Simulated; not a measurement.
# OsO3, CAM-B3LYP: a self-consistent calculation at fixed positions

Program: an electronic-structure code (development build), plane waves with its own PAW datasets. The system is an isolated atom, molecule or cluster in a periodic box.

## Input

Lengths are in Å, energies in eV and positions fractional. Keys for the starting density, mixing and convergence are left out.

```yaml
crystal:
  lattice:
    - [11.538319, 0.0, 0.0]
    - [0.0, 11.538319, 0.0]
    - [0.0, 0.0, 11.538319]
  atoms:
    - { symbol: Os, position: [0.5, 0.5, 0.5], spin: 2 }
    - { symbol: O, position: [0.655416343, 0.5, 0.5] }
    - { symbol: O, position: [0.422291829, 0.634594501, 0.5] }
    - { symbol: O, position: [0.422291829, 0.365405499, 0.5] }
kpoints:
  mp_grid: { grid: [1, 1, 1], shift: [0, 0, 0] }
magnetization:
  spin_polarized: true
scf:
  occupations: { method: fermi_dirac }
hamiltonian:
  pseudopotentials: { kind: paw }
  xc: cam_b3lyp
total_charge: 1
basis:
  ecutwfc: 420
```

## Result

- Free energy: -13104.0210 eV per cell, -3276.0053 eV per atom (its zero depends on the PAW datasets)
- Energy extrapolated to zero smearing: -13104.0210 eV per cell
- Valence electrons: 33
- k-points at the start of the run: 1
- Spin: collinear
- Total spin moment of the cell: about 1.0 μB

Electrons near each atom are the smooth valence density's integral over a sphere (radii in Å: Os 1.40, O 0.95). The spheres may overlap, only waves up to 11 Å⁻¹ are summed, and the values aren't ionic charges. The spin moments are the program's own, from other spheres that don't overlap.

| Atom | Electrons | Spin moment, μB |
|---|---|---|
| Os 1 | 15.30 | 0.52 |
| O 2 | 5.46 | -0.30 |
| O 3 | 5.46 | -0.30 |
| O 4 | 5.47 | 0.35 |

Long-wave Fourier components of the smooth valence density, as its integral over the cell times exp(-iG·r), in electrons:

| h k l | d, Å | Re | Im |
|---|---|---|---|
| 0 0 1 | 11.538 | -32.0 | 0.00 |
| 0 1 0 | 11.538 | -28.0 | -0.01 |
| 1 0 0 | 11.538 | -28.0 | -0.65 |
| 0 1 1 | 8.159 | 27.2 | 0.01 |
| 0 1 -1 | 8.159 | 27.2 | 0.01 |
| 1 0 1 | 8.159 | 27.2 | 0.63 |
| 1 0 -1 | 8.159 | 27.2 | 0.63 |
| 1 1 0 | 8.159 | 23.7 | -1.17 |
| 1 -1 0 | 8.159 | 23.7 | -1.18 |
| 1 1 1 | 6.662 | -23.0 | 1.14 |
| 1 1 -1 | 6.662 | -23.0 | 1.14 |
| 1 -1 1 | 6.662 | -23.0 | 1.16 |
| 1 -1 -1 | 6.662 | -23.0 | 1.16 |
| 0 0 2 | 5.769 | 29.4 | 0.00 |

This state isn't known to be the ground state.
